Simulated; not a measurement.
# NiV2Se4Cd2N4Cl4, PBE: a self-consistent calculation at fixed positions

Program: an electronic-structure code (development build), plane waves with its own PAW datasets. The cell is a stack of two films. It was generated, and needn't be a real material.

## Input

Lengths are in Å, energies in eV and positions fractional. Keys for the starting density, mixing and convergence are left out.

```yaml
crystal:
  lattice:
    - [3.681164, -0.0015, -0.00445]
    - [0.002426, -5.960053, 0.0042]
    - [-0.022387, -0.013064, 18.559599]
  atoms:
    - { symbol: Ni, position: [0.817253, 0.619788, 0.113768] }
    - { symbol: V, position: [0.273026, 0.129308, 0.245377] }
    - { symbol: V, position: [0.799803, 0.539626, 0.253714] }
    - { symbol: Se, position: [0.303453, 0.765506, 0.185399] }
    - { symbol: Se, position: [0.247238, 0.449265, 0.028067] }
    - { symbol: Se, position: [0.761052, 0.301078, 0.173189] }
    - { symbol: Se, position: [0.765296, 0.952952, 0.048398] }
    - { symbol: Cd, position: [0.464962, 0.603347, 0.491407] }
    - { symbol: Cd, position: [0.40603, 0.58404, 0.817886] }
    - { symbol: "N", position: [0.440957, 0.334128, 0.558296] }
    - { symbol: "N", position: [0.421428, 0.309489, 0.897758] }
    - { symbol: "N", position: [0.416818, 0.903596, 0.397867] }
    - { symbol: "N", position: [0.392599, 0.852827, 0.728843] }
    - { symbol: Cl, position: [0.933426, 0.825228, 0.547126] }
    - { symbol: Cl, position: [0.968199, 0.804925, 0.887108] }
    - { symbol: Cl, position: [0.88193, 0.390821, 0.407306] }
    - { symbol: Cl, position: [0.98619, 0.35567, 0.729585] }
kpoints:
  mp_grid: { grid: [5, 3, 1], shift: [0.0, 0.0, 0.0] }
magnetization:
  spin_polarized: false
scf:
  occupations: { method: fermi_dirac }
  lower_state_search: "off"
hamiltonian:
  pseudopotentials: { kind: paw }
  xc: pbe
basis:
  ecutwfc: 420
```

## Result

- Free energy: -55880.6055 eV per cell, -3287.0944 eV per atom (its zero depends on the PAW datasets)
- Energy extrapolated to zero smearing: -55880.0606 eV per cell
- Valence electrons: 196
- k-points at the start of the run: 8
- Spin: not polarised

Electrons near each atom are the smooth valence density's integral over a sphere (radii in Å: Ni 1.38, V 1.40, Se 1.40, Cd 1.40, N 1.02, Cl 1.28). The spheres may overlap, only waves up to 11 Å⁻¹ are summed, and the values aren't ionic charges.

| Atom | Electrons |
|---|---|
| Ni 1 | 18.00 |
| V 2 | 11.91 |
| V 3 | 12.32 |
| Se 4 | 15.19 |
| Se 5 | 14.60 |
| Se 6 | 15.61 |
| Se 7 | 14.68 |
| Cd 8 | 18.87 |
| Cd 9 | 18.70 |
| N 10 | 4.22 |
| N 11 | 4.18 |
| N 12 | 4.13 |
| N 13 | 4.09 |
| Cl 14 | 6.15 |
| Cl 15 | 6.12 |
| Cl 16 | 6.11 |
| Cl 17 | 6.01 |

Long-wave Fourier components of the smooth valence density, as its integral over the cell times exp(-iG·r), in electrons:

| h k l | d, Å | Re | Im |
|---|---|---|---|
| 0 0 1 | 18.559 | 32.9 | -40.1 |
| 0 0 2 | 9.280 | -3.57 | -26.7 |
| 0 0 3 | 6.186 | -54.4 | -13.0 |
| 0 1 0 | 5.960 | -48.5 | 26.2 |
| 0 1 1 | 5.677 | -6.67 | -0.51 |
| 0 1 -1 | 5.672 | 2.46 | 2.11 |
| 0 1 2 | 5.018 | 0.59 | 7.68 |
| 0 1 -2 | 5.012 | -4.14 | 11.8 |
| 0 0 4 | 4.640 | 23.6 | -6.31 |
| 0 1 3 | 4.295 | 43.2 | -15.5 |
| 0 1 -3 | 4.289 | 16.7 | -35.8 |
| 0 0 5 | 3.712 | 8.69 | -20.0 |
| 1 0 0 | 3.681 | -18.2 | 0.80 |
| 0 1 4 | 3.664 | 4.92 | 2.87 |

This state isn't known to be the ground state.
